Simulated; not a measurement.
# O10Mo2V2, PBE +U: a self-consistent calculation at fixed positions

Program: an electronic-structure code (development build), plane waves with its own PAW datasets. The cell matches entry 1535988 of the Crystallography Open Database, at 1.042 times its volume per atom.

## Input

Lengths are in Å, energies in eV and positions fractional. Keys for the starting density, mixing and convergence are left out.

```yaml
crystal:
  lattice:
    - [6.69820705, 0.0, 0.0]
    - [0.0, 6.69820705, 0.0]
    - [0.0, 0.0, 4.3229477]
  atoms:
    - { symbol: O, position: [0.25, 0.25, 0.2327], spin: 0.0 }
    - { symbol: O, position: [0.75, 0.75, 0.7673], spin: 0.0 }
    - { symbol: O, position: [0.7034, 0.4623, 0.2597], spin: 0.0 }
    - { symbol: O, position: [0.0377, 0.7034, 0.2597], spin: 0.0 }
    - { symbol: O, position: [0.7966, 0.0377, 0.2597], spin: 0.0 }
    - { symbol: O, position: [0.4623, 0.7966, 0.2597], spin: 0.0 }
    - { symbol: O, position: [0.2966, 0.5377, 0.7403], spin: 0.0 }
    - { symbol: O, position: [0.9623, 0.2966, 0.7403], spin: 0.0 }
    - { symbol: O, position: [0.2034, 0.9623, 0.7403], spin: 0.0 }
    - { symbol: O, position: [0.5377, 0.2034, 0.7403], spin: 0.0 }
    - { symbol: Mo, position: [0.25, 0.75, 0.5], spin: 2.0 }
    - { symbol: Mo, position: [0.75, 0.25, 0.5], spin: -2.0 }
    - { symbol: V, position: [0.25, 0.25, 0.8395], spin: 2.0 }
    - { symbol: V, position: [0.75, 0.75, 0.1605], spin: -2.0 }
kpoints:
  mp_grid: { grid: [3, 3, 4], shift: [0.5, 0.5, 0.5] }
magnetization:
  spin_polarized: true
scf:
  occupations: { method: fermi_dirac }
  lower_state_search: "off"
hamiltonian:
  pseudopotentials: { kind: paw }
  xc: pbe
  hubbard:
    projectors: all-electron-ortho-atomic
    sites:
      - { species: Mo, l: d, u_eff: 3.76 }
      - { species: V, l: d, u_eff: 1.3 }
basis:
  ecutwfc: 420
```

## Result

- Free energy: -21404.7204 eV per cell, -1528.9086 eV per atom (its zero depends on the PAW datasets)
- Energy extrapolated to zero smearing: -21404.7198 eV per cell
- Valence electrons: 114
- k-points at the start of the run: 10
- Spin: collinear
- Total spin moment of the cell: about 0.0 μB

Electrons near each atom are the smooth valence density's integral over a sphere (radii in Å: O 0.95, Mo 1.40, V 1.40). The spheres may overlap, only waves up to 11 Å⁻¹ are summed, and the values aren't ionic charges. The spin moments are the program's own, from other spheres that don't overlap.

| Atom | Electrons | Spin moment, μB |
|---|---|---|
| O 1 | 5.60 | -0.11 |
| O 2 | 5.60 | 0.11 |
| O 3 | 5.74 | 0.01 |
| O 4 | 5.74 | 0.01 |
| O 5 | 5.74 | 0.01 |
| O 6 | 5.74 | 0.01 |
| O 7 | 5.74 | -0.01 |
| O 8 | 5.74 | -0.01 |
| O 9 | 5.74 | -0.01 |
| O 10 | 5.74 | -0.01 |
| Mo 11 | 14.09 | 0.00 |
| Mo 12 | 14.09 | 0.00 |
| V 13 | 13.08 | 0.70 |
| V 14 | 13.08 | -0.70 |

Long-wave Fourier components of the smooth valence density, as its integral over the cell times exp(-iG·r), in electrons:

| h k l | d, Å | Re | Im |
|---|---|---|---|
| 1 1 0 | 4.736 | -0.98 | 0.00 |
| 1 -1 0 | 4.736 | 0.99 | 0.00 |
| 0 0 1 | 4.323 | -10.4 | 0.00 |
| 0 1 1 | 3.632 | 19.9 | 0.00 |
| 0 1 -1 | 3.632 | -19.9 | 0.00 |
| 1 0 1 | 3.632 | 19.9 | 0.00 |
| 1 0 -1 | 3.632 | -19.9 | 0.00 |
| 0 2 0 | 3.349 | -42.2 | 0.00 |
| 2 0 0 | 3.349 | -42.2 | 0.00 |
| 1 1 1 | 3.193 | -26.5 | 0.00 |
| 1 1 -1 | 3.193 | -26.5 | 0.00 |
| 1 -1 1 | 3.193 | 26.5 | 0.00 |
| 1 -1 -1 | 3.193 | 26.5 | 0.00 |
| 0 2 1 | 2.647 | 4.05 | 0.00 |

This state isn't known to be the ground state.
